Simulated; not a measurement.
# TeO2Tb2, LDA: a self-consistent calculation at fixed positions

Program: an electronic-structure code (development build), plane waves with its own PAW datasets. The cell is a slab in vacuum. It was generated, and needn't be a real material.

## Input

Lengths are in Å, energies in eV and positions fractional. Keys for the starting density, mixing and convergence are left out.

```yaml
crystal:
  lattice:
    - [3.967753, 0.0, 0.0]
    - [-1.746131, -6.356277, 0.0]
    - [0.0, 0.0, 14.683997]
  atoms:
    - { symbol: Te, position: [0.023521, 0.028986, 0.036581] }
    - { symbol: O, position: [0.273489, 0.571747, 0.095685] }
    - { symbol: O, position: [0.781131, 0.649624, 0.227269] }
    - { symbol: Tb, position: [0.696908, 0.40474, 0.122461], spin: -6.0 }
    - { symbol: Tb, position: [0.393421, 0.828988, 0.199722], spin: 6.0 }
kpoints:
  mp_grid: { grid: [5, 3, 1], shift: [0.0, 0.0, 0.0] }
magnetization:
  spin_polarized: true
scf:
  occupations: { method: cold, width: 0.0611 }
hamiltonian:
  pseudopotentials: { kind: paw }
  xc: lda
basis:
  ecutwfc: 420
```

## Result

- Free energy: -27410.1803 eV per cell, -5482.0361 eV per atom (its zero depends on the PAW datasets)
- Energy extrapolated to zero smearing: -27410.1712 eV per cell
- Valence electrons: 66
- k-points at the start of the run: 8
- Spin: collinear
- Total spin moment of the cell: about 0.0 μB

Electrons near each atom are the smooth valence density's integral over a sphere (radii in Å: Te 1.40, O 0.95, Tb 1.40). The spheres may overlap, only waves up to 11 Å⁻¹ are summed, and the values aren't ionic charges. The spin moments are the program's own, from other spheres that don't overlap.

| Atom | Electrons | Spin moment, μB |
|---|---|---|
| Te 1 | 14.06 | -0.01 |
| O 2 | 5.60 | -0.02 |
| O 3 | 5.61 | 0.00 |
| Tb 4 | 16.79 | -5.71 |
| Tb 5 | 16.80 | 5.67 |

Long-wave Fourier components of the smooth valence density, as its integral over the cell times exp(-iG·r), in electrons:

| h k l | d, Å | Re | Im |
|---|---|---|---|
| 0 0 1 | 14.684 | 40.1 | -43.1 |
| 0 0 2 | 7.342 | -3.59 | -40.6 |
| 0 1 0 | 6.356 | -0.63 | 9.90 |
| 0 1 1 | 5.833 | 14.0 | 3.44 |
| 0 1 -1 | 5.833 | -11.2 | -7.02 |
| 0 0 3 | 4.895 | -16.3 | -11.1 |
| 0 1 2 | 4.806 | 8.35 | -8.52 |
| 0 1 -2 | 4.806 | 4.70 | -24.4 |
| 0 1 3 | 3.878 | -2.59 | -1.86 |
| 0 1 -3 | 3.878 | 28.8 | -15.0 |
| 1 0 0 | 3.826 | -3.46 | 2.61 |
| 1 -1 0 | 3.746 | -2.54 | -6.02 |
| 1 0 1 | 3.702 | 6.47 | 11.0 |
| 1 0 -1 | 3.702 | 1.18 | -8.46 |

This state isn't known to be the ground state. An open f shell has many self-consistent states, and a run often ends in a higher one.
